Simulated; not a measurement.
# In2Sm2Ag4, r2SCAN +U: a self-consistent calculation at fixed positions

Program: an electronic-structure code (development build), plane waves with its own PAW datasets. The cell is strained, with displaced atoms. It was generated, and needn't be a real material.

## Input

Lengths are in Å, energies in eV and positions fractional. Keys for the starting density, mixing and convergence are left out.

```yaml
crystal:
  lattice:
    - [-3.511078, -0.042383, 3.472948]
    - [3.471544, -0.058297, 3.433414]
    - [-0.015914, 7.111514, -0.100681]
  atoms:
    - { symbol: In, position: [0.056573, 0.040757, 0.044414] }
    - { symbol: In, position: [0.518934, 0.472053, 0.462044] }
    - { symbol: Sm, position: [0.00272, 0.999838, 0.509349], spin: 5.0 }
    - { symbol: Sm, position: [0.516033, 0.49719, 0.984982], spin: -5.0 }
    - { symbol: Ag, position: [0.985131, 0.516633, 0.265853] }
    - { symbol: Ag, position: [0.496752, 0.962376, 0.77737] }
    - { symbol: Ag, position: [0.964823, 0.459921, 0.748794] }
    - { symbol: Ag, position: [0.499681, 0.965035, 0.239213] }
kpoints:
  mp_grid: { grid: [4, 4, 3], shift: [0.0, 0.5, 0.0] }
magnetization:
  spin_polarized: true
scf:
  occupations: { method: fermi_dirac }
hamiltonian:
  pseudopotentials: { kind: paw }
  xc: r2scan
  hubbard:
    projectors: all-electron-ortho-atomic
    sites: [{ species: Sm, l: f, u_eff: 4.85 }]
basis:
  ecutwfc: 500
```

## Result

- Free energy: -58156.1676 eV per cell, -7269.5209 eV per atom (its zero depends on the PAW datasets)
- Energy extrapolated to zero smearing: -58156.1015 eV per cell
- Valence electrons: 134
- k-points at the start of the run: 24
- Spin: collinear
- Total spin moment of the cell: about 0.0 μB

Electrons near each atom are the smooth valence density's integral over a sphere (radii in Å: In 1.40, Sm 1.40, Ag 1.40). The spheres may overlap, only waves up to 11 Å⁻¹ are summed, and the values aren't ionic charges. The spin moments are the program's own, from other spheres that don't overlap.

| Atom | Electrons | Spin moment, μB |
|---|---|---|
| In 1 | 11.56 | 0.00 |
| In 2 | 11.52 | 0.00 |
| Sm 3 | 13.93 | 5.82 |
| Sm 4 | 13.98 | -5.80 |
| Ag 5 | 18.21 | 0.00 |
| Ag 6 | 18.14 | 0.00 |
| Ag 7 | 18.15 | 0.00 |
| Ag 8 | 18.23 | 0.00 |

Long-wave Fourier components of the smooth valence density, as its integral over the cell times exp(-iG·r), in electrons:

| h k l | d, Å | Re | Im |
|---|---|---|---|
| 0 0 1 | 7.109 | 2.16 | -3.93 |
| 1 0 0 | 4.938 | -0.99 | 3.35 |
| 0 1 0 | 4.881 | -0.42 | 0.31 |
| 1 0 -1 | 4.089 | -7.46 | -2.50 |
| 0 1 -1 | 4.069 | -3.43 | 0.43 |
| 1 0 1 | 4.023 | -12.1 | -3.79 |
| 0 1 1 | 3.980 | 4.77 | -0.83 |
| 0 0 2 | 3.555 | -20.0 | 5.53 |
| 1 -1 0 | 3.491 | -18.2 | -1.01 |
| 1 1 0 | 3.452 | -17.9 | -18.1 |
| 1 1 -1 | 3.141 | -8.58 | -5.54 |
| 1 -1 1 | 3.140 | -5.11 | -1.22 |
| 1 -1 -1 | 3.128 | 2.00 | 4.18 |
| 1 1 1 | 3.071 | 2.28 | -6.60 |

This state isn't known to be the ground state. An open f shell has many self-consistent states, and a run often ends in a higher one.
